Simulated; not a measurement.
# ThSi2Mn2, r2SCAN: a self-consistent calculation at fixed positions

Program: an electronic-structure code (development build), plane waves with its own PAW datasets. The cell is disordered. It was generated, and needn't be a real material.

## Input

Lengths are in Å, energies in eV and positions fractional. Keys for the starting density, mixing and convergence are left out.

```yaml
crystal:
  lattice:
    - [4.088165, -1.208685, 0.379119]
    - [0.316576, 4.92389, -0.189662]
    - [-0.220004, 0.239259, 4.517306]
  atoms:
    - { symbol: Th, position: [0.332486, 0.260637, 0.47203] }
    - { symbol: Si, position: [0.906234, 0.182318, 0.997452] }
    - { symbol: Si, position: [0.903389, 0.563243, 0.719801] }
    - { symbol: Mn, position: [0.47144, 0.803929, 0.854282] }
    - { symbol: Mn, position: [0.906811, 0.733053, 0.218045] }
kpoints:
  mp_grid: { grid: [4, 4, 4], shift: [0.5, 0.0, 0.0] }
magnetization:
  spin_polarized: false
scf:
  occupations: { method: fermi_dirac, width: 0.0738 }
  lower_state_search: "off"
hamiltonian:
  pseudopotentials: { kind: paw }
  xc: r2scan
basis:
  ecutwfc: 500
```

## Result

- Free energy: -22328.2129 eV per cell, -4465.6426 eV per atom (its zero depends on the PAW datasets)
- Energy extrapolated to zero smearing: -22328.1421 eV per cell
- Valence electrons: 50
- k-points at the start of the run: 32
- Spin: not polarised

Electrons near each atom are the smooth valence density's integral over a sphere (radii in Å: Th 1.40, Si 1.40, Mn 1.40). The spheres may overlap, only waves up to 11 Å⁻¹ are summed, and the values aren't ionic charges.

| Atom | Electrons |
|---|---|
| Th 1 | 8.61 |
| Si 2 | 3.64 |
| Si 3 | 3.85 |
| Mn 4 | 14.49 |
| Mn 5 | 14.59 |

Long-wave Fourier components of the smooth valence density, as its integral over the cell times exp(-iG·r), in electrons:

| h k l | d, Å | Re | Im |
|---|---|---|---|
| 0 1 0 | 4.812 | 1.12 | 16.2 |
| 0 0 1 | 4.527 | 5.18 | -1.25 |
| 1 0 0 | 4.170 | -1.52 | 1.42 |
| 1 -1 0 | 3.572 | 3.14 | -2.17 |
| 0 1 1 | 3.327 | 4.43 | 14.5 |
| 0 1 -1 | 3.268 | 1.88 | 8.70 |
| 1 0 1 | 3.114 | 4.16 | -11.7 |
| 1 0 -1 | 3.021 | -7.84 | 19.3 |
| 1 1 0 | 2.851 | -11.0 | -1.09 |
| 1 -1 1 | 2.822 | -20.2 | -3.53 |
| 1 -1 -1 | 2.787 | 10.1 | 15.2 |
| 1 1 1 | 2.447 | 14.3 | -1.14 |
| 0 2 0 | 2.406 | -17.6 | 3.29 |
| 1 1 -1 | 2.379 | -13.6 | -9.46 |

This state isn't known to be the ground state.
